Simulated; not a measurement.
# O4Fe2H2, PBE: a self-consistent calculation at fixed positions

Program: an electronic-structure code (development build), plane waves with its own PAW datasets. The cell is a crystal's, with a point defect. It was generated, and needn't be a real material.

## Input

Lengths are in Å, energies in eV and positions fractional. Keys for the starting density, mixing and convergence are left out.

```yaml
crystal:
  lattice:
    - [-3.829038, 0.001387, -0.006312]
    - [0.004991, -0.000223, 3.040878]
    - [0.000253, 6.211896, 1.519982]
  atoms:
    - { symbol: O, position: [0.763432, 0.334028, 0.357555] }
    - { symbol: Fe, position: [0.265708, 0.684662, 0.639194], spin: 4, spin_axis: [1.0, 0.0, 0.0] }
    - { symbol: O, position: [0.757434, 0.700796, 0.575172] }
    - { symbol: O, position: [0.248884, 0.271844, 0.431121] }
    - { symbol: O, position: [0.770209, 0.944532, 0.150557] }
    - { symbol: Fe, position: [0.257499, 0.063973, 0.850713], spin: 4, spin_axis: [-0.5, 0.86602, 0.0] }
    - { symbol: H, position: [0.995685, 0.981762, 0.00271] }
    - { symbol: H, position: [0.497817, 0.984745, 0.987668] }
kpoints:
  mp_grid: { grid: [5, 6, 3], shift: [0.0, 0.5, 0.5] }
magnetization:
  noncollinear: true
  spin_orbit: false
scf:
  occupations: { method: cold, width: 0.0368 }
hamiltonian:
  pseudopotentials: { kind: paw }
  xc: pbe
basis:
  ecutwfc: 420
```

## Result

- Free energy: -11245.1701 eV per cell, -1405.6463 eV per atom (its zero depends on the PAW datasets)
- Energy extrapolated to zero smearing: -11245.1703 eV per cell
- Valence electrons: 58
- k-points at the start of the run: 45
- Spin: spinor wavefunctions
- Total spin moment of the cell: about (-0.9, 1.8, 0.0) μB

Electrons near each atom are the smooth valence density's integral over a sphere (radii in Å: O 0.95, Fe 1.40, H 0.66). The spheres may overlap, only waves up to 11 Å⁻¹ are summed, and the values aren't ionic charges. The spin moments are the program's own, under a smooth weight round each atom that overlaps its neighbours', so an atom can show some of a neighbour's spin and they needn't add up to the total.

| Atom | Electrons | Spin moment (x, y, z), μB |
|---|---|---|
| O 1 | 5.16 | -0.05, 0.09, 0.00 |
| Fe 2 | 16.98 | -0.10, 0.19, 0.00 |
| O 3 | 5.46 | 0.04, -0.07, 0.00 |
| O 4 | 5.44 | 0.03, -0.06, 0.00 |
| O 5 | 5.38 | -0.15, 0.28, 0.00 |
| Fe 6 | 16.90 | -0.71, 1.33, 0.00 |
| H 7 | 0.85 | -0.28, 0.53, 0.00 |
| H 8 | 0.93 | -0.31, 0.59, 0.00 |

Long-wave Fourier components of the smooth valence density, as its integral over the cell times exp(-iG·r), in electrons:

| h k l | d, Å | Re | Im |
|---|---|---|---|
| 0 0 1 | 6.212 | -9.15 | 14.3 |
| 1 0 0 | 3.829 | -0.64 | -15.9 |
| 1 0 1 | 3.261 | 22.1 | -1.63 |
| 1 0 -1 | 3.259 | -21.6 | 2.59 |
| 0 0 2 | 3.106 | -1.34 | -0.36 |
| 0 1 0 | 2.954 | 7.17 | 3.73 |
| 0 1 1 | 2.954 | 5.97 | -2.73 |
| 0 1 -1 | 2.451 | 22.1 | -7.91 |
| 0 1 2 | 2.451 | 19.9 | 7.89 |
| 1 0 2 | 2.413 | 5.78 | 2.90 |
| 1 0 -2 | 2.411 | -5.40 | 2.64 |
| 1 -1 0 | 2.343 | 0.24 | -3.54 |
| 1 -1 -1 | 2.342 | -1.81 | -2.40 |
| 1 1 1 | 2.335 | 2.27 | -1.53 |

This state isn't known to be the ground state.
